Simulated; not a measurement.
# Ag6Bi4Ru2, r2SCAN: a self-consistent calculation at fixed positions

Program: an electronic-structure code (development build), plane waves with its own PAW datasets. The cell is a known structure type with other elements put in, at an estimated volume. It was generated, and needn't be a real material.

## Input

Lengths are in Å, energies in eV and positions fractional. Keys for the starting density, mixing and convergence are left out.

```yaml
crystal:
  lattice:
    - [0.0, 0.0, 6.55908312]
    - [6.88162325, 0.0, 0.0]
    - [3.44081212, 5.72796621, -3.27954205]
  atoms:
    - { symbol: Ag, position: [0.5, 0.0, 0.5] }
    - { symbol: Ag, position: [0.0, 0.0, 0.5] }
    - { symbol: Ag, position: [0.0, 0.5, 0.5] }
    - { symbol: Ag, position: [0.5, 0.5, 0.5] }
    - { symbol: Bi, position: [0.0945, 0.2323, 0.189] }
    - { symbol: Bi, position: [0.9055, 0.7677, 0.811] }
    - { symbol: Bi, position: [0.4055, 0.4213, 0.811] }
    - { symbol: Bi, position: [0.5945, 0.5787, 0.189] }
    - { symbol: Ag, position: [0.0, 0.0, 0.0] }
    - { symbol: Ag, position: [0.5, 0.0, 0.0] }
    - { symbol: Ru, position: [0.25, 0.5, 0.0] }
    - { symbol: Ru, position: [0.75, 0.5, 0.0] }
kpoints:
  mp_grid: { grid: [3, 3, 3], shift: [0.0, 0.0, 0.5] }
magnetization:
  spin_polarized: false
scf:
  occupations: { method: fermi_dirac }
  lower_state_search: "off"
hamiltonian:
  pseudopotentials: { kind: paw }
  xc: r2scan
basis:
  ecutwfc: 500
```

## Result

- Free energy: -107030.1971 eV per cell, -8919.1831 eV per atom (its zero depends on the PAW datasets)
- Energy extrapolated to zero smearing: -107030.1120 eV per cell
- Valence electrons: 206
- k-points at the start of the run: 8
- Spin: not polarised

Electrons near each atom are the smooth valence density's integral over a sphere (radii in Å: Ag 1.40, Bi 1.40, Ru 1.40). The spheres may overlap, only waves up to 11 Å⁻¹ are summed, and the values aren't ionic charges.

| Atom | Electrons |
|---|---|
| Ag 1 | 18.24 |
| Ag 2 | 18.24 |
| Ag 3 | 18.24 |
| Ag 4 | 18.24 |
| Bi 5 | 13.70 |
| Bi 6 | 13.70 |
| Bi 7 | 13.70 |
| Bi 8 | 13.70 |
| Ag 9 | 18.24 |
| Ag 10 | 18.24 |
| Ru 11 | 16.30 |
| Ru 12 | 16.30 |

Long-wave Fourier components of the smooth valence density, as its integral over the cell times exp(-iG·r), in electrons:

| h k l | d, Å | Re | Im |
|---|---|---|---|
| 0 1 0 | 5.899 | -13.1 | 0.00 |
| 0 1 1 | 5.899 | -13.1 | 0.00 |
| 0 0 1 | 5.728 | 12.5 | 0.00 |
| 1 1 1 | 3.655 | -31.2 | 0.00 |
| 1 1 -1 | 3.655 | 31.2 | 0.00 |
| 1 -1 0 | 3.655 | 31.2 | 0.00 |
| 1 -1 -2 | 3.655 | -31.2 | 0.00 |
| 0 2 1 | 3.441 | -26.4 | 0.00 |
| 0 1 2 | 3.339 | 9.20 | 0.00 |
| 0 1 -1 | 3.339 | 9.20 | 0.00 |
| 2 0 -1 | 3.280 | -13.5 | 0.00 |
| 0 2 0 | 2.950 | 87.6 | 0.00 |
| 0 2 2 | 2.950 | 87.6 | 0.00 |
| 1 2 0 | 2.945 | -14.2 | 0.00 |

This state isn't known to be the ground state.
